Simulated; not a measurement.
# Sn2Zr6, r2SCAN: a self-consistent calculation at fixed positions

Program: an electronic-structure code (development build), plane waves with its own PAW datasets. The cell is strained, with displaced atoms. It was generated, and needn't be a real material.

## Input

Lengths are in Å, energies in eV and positions fractional. Keys for the starting density, mixing and convergence are left out.

```yaml
crystal:
  lattice:
    - [5.89868, -0.033602, -0.081239]
    - [-0.033602, 5.716018, 0.029567]
    - [-0.081239, 0.029567, 5.806548]
  atoms:
    - { symbol: Sn, position: [0.051664, 0.997358, 0.086099] }
    - { symbol: Sn, position: [0.46973, 0.496111, 0.486584] }
    - { symbol: Zr, position: [0.253417, 0.004596, 0.467755] }
    - { symbol: Zr, position: [0.548671, 0.780233, 0.018039] }
    - { symbol: Zr, position: [0.758128, 0.015261, 0.475261] }
    - { symbol: Zr, position: [0.446569, 0.270748, 0.980622] }
    - { symbol: Zr, position: [0.047091, 0.485079, 0.690823] }
    - { symbol: Zr, position: [0.974603, 0.445901, 0.213814] }
kpoints:
  mp_grid: { grid: [3, 3, 3], shift: [0.0, 0.5, 0.0] }
magnetization:
  spin_polarized: false
scf:
  occupations: { method: methfessel_paxton, width: 0.0439 }
  lower_state_search: "off"
hamiltonian:
  pseudopotentials: { kind: paw }
  xc: r2scan
basis:
  ecutwfc: 500
```

## Result

- Free energy: -37247.1382 eV per cell, -4655.8923 eV per atom (its zero depends on the PAW datasets)
- Energy extrapolated to zero smearing: -37247.1378 eV per cell
- Valence electrons: 100
- k-points at the start of the run: 14
- Spin: not polarised

Electrons near each atom are the smooth valence density's integral over a sphere (radii in Å: Sn 1.40, Zr 1.40). The spheres may overlap, only waves up to 11 Å⁻¹ are summed, and the values aren't ionic charges.

| Atom | Electrons |
|---|---|
| Sn 1 | 12.61 |
| Sn 2 | 12.38 |
| Zr 3 | 10.17 |
| Zr 4 | 9.94 |
| Zr 5 | 9.99 |
| Zr 6 | 10.04 |
| Zr 7 | 10.00 |
| Zr 8 | 10.07 |

Long-wave Fourier components of the smooth valence density, as its integral over the cell times exp(-iG·r), in electrons:

| h k l | d, Å | Re | Im |
|---|---|---|---|
| 1 0 0 | 5.897 | 0.35 | -7.73 |
| 0 0 1 | 5.805 | -2.82 | -11.0 |
| 0 1 0 | 5.715 | 1.17 | -5.59 |
| 1 0 -1 | 4.195 | 0.15 | 4.89 |
| 1 -1 0 | 4.128 | 8.78 | 3.54 |
| 0 1 1 | 4.093 | 4.79 | -6.70 |
| 1 1 0 | 4.081 | 0.26 | -2.48 |
| 1 0 1 | 4.081 | 3.84 | -4.81 |
| 0 1 -1 | 4.052 | 5.05 | 8.60 |
| 1 -1 -1 | 3.407 | 4.67 | 0.00 |
| 1 1 -1 | 3.357 | 1.92 | 0.65 |
| 1 -1 1 | 3.322 | 1.68 | -8.17 |
| 1 1 1 | 3.320 | -12.8 | -10.0 |
| 2 0 0 | 2.948 | 22.1 | -2.21 |

This state isn't known to be the ground state.
